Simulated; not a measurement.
# Zr2Br8, PBE: a self-consistent calculation at fixed positions

Program: an electronic-structure code (development build), plane waves with its own PAW datasets. The cell is a known structure type with other elements put in, then strained and with its atoms displaced. It was generated, and needn't be a real material.

## Input

Lengths are in Å, energies in eV and positions fractional. Keys for the starting density, mixing and convergence are left out.

```yaml
crystal:
  lattice:
    - [-4.361616, 4.305445, 3.917221]
    - [4.339306, -4.340654, 3.931491]
    - [4.423519, 4.402557, -3.956174]
  atoms:
    - { symbol: Zr, position: [0.119502, 0.893634, 0.287624] }
    - { symbol: Zr, position: [0.88475, 0.141959, 0.753514] }
    - { symbol: Br, position: [0.374868, 0.841871, 0.586596] }
    - { symbol: Br, position: [0.777145, 0.730755, 0.451882] }
    - { symbol: Br, position: [0.751999, 0.75433, 0.948422] }
    - { symbol: Br, position: [0.807733, 0.348631, 0.021839] }
    - { symbol: Br, position: [0.670628, 0.249161, 0.468525] }
    - { symbol: Br, position: [0.189103, 0.645438, 0.892138] }
    - { symbol: Br, position: [0.27491, 0.211767, 0.038458] }
    - { symbol: Br, position: [0.184486, 0.272973, 0.552592] }
kpoints:
  mp_grid: { grid: [3, 3, 3], shift: [0.5, 0.0, 0.0] }
magnetization:
  spin_polarized: false
scf:
  occupations: { method: fermi_dirac }
  lower_state_search: "off"
hamiltonian:
  pseudopotentials: { kind: paw }
  xc: pbe
basis:
  ecutwfc: 420
```

## Result

- Free energy: -30644.4418 eV per cell, -3064.4442 eV per atom (its zero depends on the PAW datasets)
- Energy extrapolated to zero smearing: -30644.4413 eV per cell
- Valence electrons: 80
- k-points at the start of the run: 14
- Spin: not polarised

Electrons near each atom are the smooth valence density's integral over a sphere (radii in Å: Zr 1.40, Br 1.40). The spheres may overlap, only waves up to 11 Å⁻¹ are summed, and the values aren't ionic charges.

| Atom | Electrons |
|---|---|
| Zr 1 | 9.66 |
| Zr 2 | 9.76 |
| Br 3 | 6.08 |
| Br 4 | 6.04 |
| Br 5 | 6.07 |
| Br 6 | 6.13 |
| Br 7 | 6.04 |
| Br 8 | 6.01 |
| Br 9 | 6.04 |
| Br 10 | 6.07 |

Long-wave Fourier components of the smooth valence density, as its integral over the cell times exp(-iG·r), in electrons:

| h k l | d, Å | Re | Im |
|---|---|---|---|
| 0 0 1 | 6.220 | -2.20 | 5.52 |
| 1 -1 0 | 6.133 | 0.65 | -2.02 |
| 1 0 -1 | 5.862 | 9.60 | 0.12 |
| 0 1 -1 | 5.856 | -13.7 | 0.65 |
| 0 1 0 | 5.830 | 9.70 | -2.35 |
| 1 0 0 | 5.804 | 13.7 | 1.25 |
| 1 -1 -1 | 4.381 | 19.2 | 5.49 |
| 1 -1 1 | 4.354 | -18.4 | -4.35 |
| 1 1 -1 | 3.924 | -2.95 | 1.13 |
| 1 0 -2 | 3.531 | -4.25 | -0.96 |
| 0 1 -2 | 3.522 | -1.11 | -1.62 |
| 0 1 1 | 3.506 | 0.14 | -2.09 |
| 1 0 1 | 3.493 | -1.44 | 1.12 |
| 2 -1 -1 | 3.488 | 2.95 | -0.49 |

This state isn't known to be the ground state.
